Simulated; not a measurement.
# Mn2NiAu, LDA: a self-consistent calculation at fixed positions

Program: an electronic-structure code (development build), plane waves with its own PAW datasets. The cell is a known structure type with other elements put in, at an estimated volume, with no exact symmetry. It was generated, and needn't be a real material.

## Input

Lengths are in Å, energies in eV and positions fractional. Keys for the starting density, mixing and convergence are left out.

```yaml
crystal:
  lattice:
    - [0.21677185, 3.0081934, 3.07071483]
    - [3.24653396, 0.04598218, 2.92715823]
    - [3.11068197, 3.10780583, -0.0067175]
  atoms:
    - { symbol: Mn, position: [0.008602283, 0.988473875, 0.004450975], spin: 4.35, spin_axis: [-0.03117, -0.99396, -0.10526] }
    - { symbol: Ni, position: [0.246018894, 0.245951445, 0.258211381], spin: 1.93, spin_axis: [-0.72114, 0.60301, -0.34107] }
    - { symbol: Mn, position: [0.509559941, 0.496925708, 0.493319416], spin: 4.35, spin_axis: [0.0788, 0.6565, -0.7502] }
    - { symbol: Au, position: [0.782999706, 0.721404684, 0.731334727] }
kpoints:
  mp_grid: { grid: [5, 5, 5], shift: [0.5, 0.5, 0.0] }
magnetization:
  noncollinear: true
  spin_orbit: false
scf:
  occupations: { method: gaussian, width: 0.0957 }
hamiltonian:
  pseudopotentials: { kind: paw }
  xc: lda
basis:
  ecutwfc: 420
```

## Result

The moments were held by a constraint that the input above leaves out: spin_locking {"lock_directions": true}.

- Free energy: -26319.5989 eV per cell, -6579.8997 eV per atom (its zero depends on the PAW datasets)
- Energy extrapolated to zero smearing: -26319.5896 eV per cell
- Valence electrons: 67
- k-points at the start of the run: 125
- Spin: spinor wavefunctions
- Total spin moment of the cell: about (0.2, -1.2, -3.2) μB

Electrons near each atom are the smooth valence density's integral over a sphere (radii in Å: Mn 1.40, Ni 1.38, Au 1.40). The spheres may overlap, only waves up to 11 Å⁻¹ are summed, and the values aren't ionic charges. The spin moments are the program's own, under a smooth weight round each atom that overlaps its neighbours', so an atom can show some of a neighbour's spin and they needn't add up to the total.

| Atom | Electrons | Spin moment (x, y, z), μB |
|---|---|---|
| Mn 1 | 14.46 | -0.10, -3.27, -0.35 |
| Ni 2 | 17.67 | -0.02, 0.00, -0.04 |
| Mn 3 | 14.46 | 0.26, 2.16, -2.48 |
| Au 4 | 18.13 | 0.01, -0.04, -0.09 |

Long-wave Fourier components of the smooth valence density, as its integral over the cell times exp(-iG·r), in electrons:

| h k l | d, Å | Re | Im |
|---|---|---|---|
| 1 1 1 | 3.606 | 1.22 | 1.22 |
| 0 0 1 | 3.492 | -2.29 | -2.27 |
| 0 1 0 | 3.487 | -2.01 | -1.01 |
| 1 0 0 | 3.442 | 3.06 | -1.66 |
| 0 1 1 | 3.068 | -4.18 | -2.02 |
| 1 0 1 | 3.034 | -4.61 | 0.38 |
| 1 1 0 | 3.006 | -4.57 | -0.60 |
| 1 1 2 | 2.197 | 35.5 | 1.12 |
| 1 2 1 | 2.184 | 35.2 | 3.09 |
| 2 1 1 | 2.149 | 34.9 | -1.64 |
| 0 1 -1 | 2.121 | 34.4 | 1.94 |
| 1 -1 0 | 2.119 | 33.8 | -4.53 |
| 1 0 -1 | 2.112 | 33.9 | -2.61 |
| 1 2 2 | 1.883 | -2.66 | -4.32 |
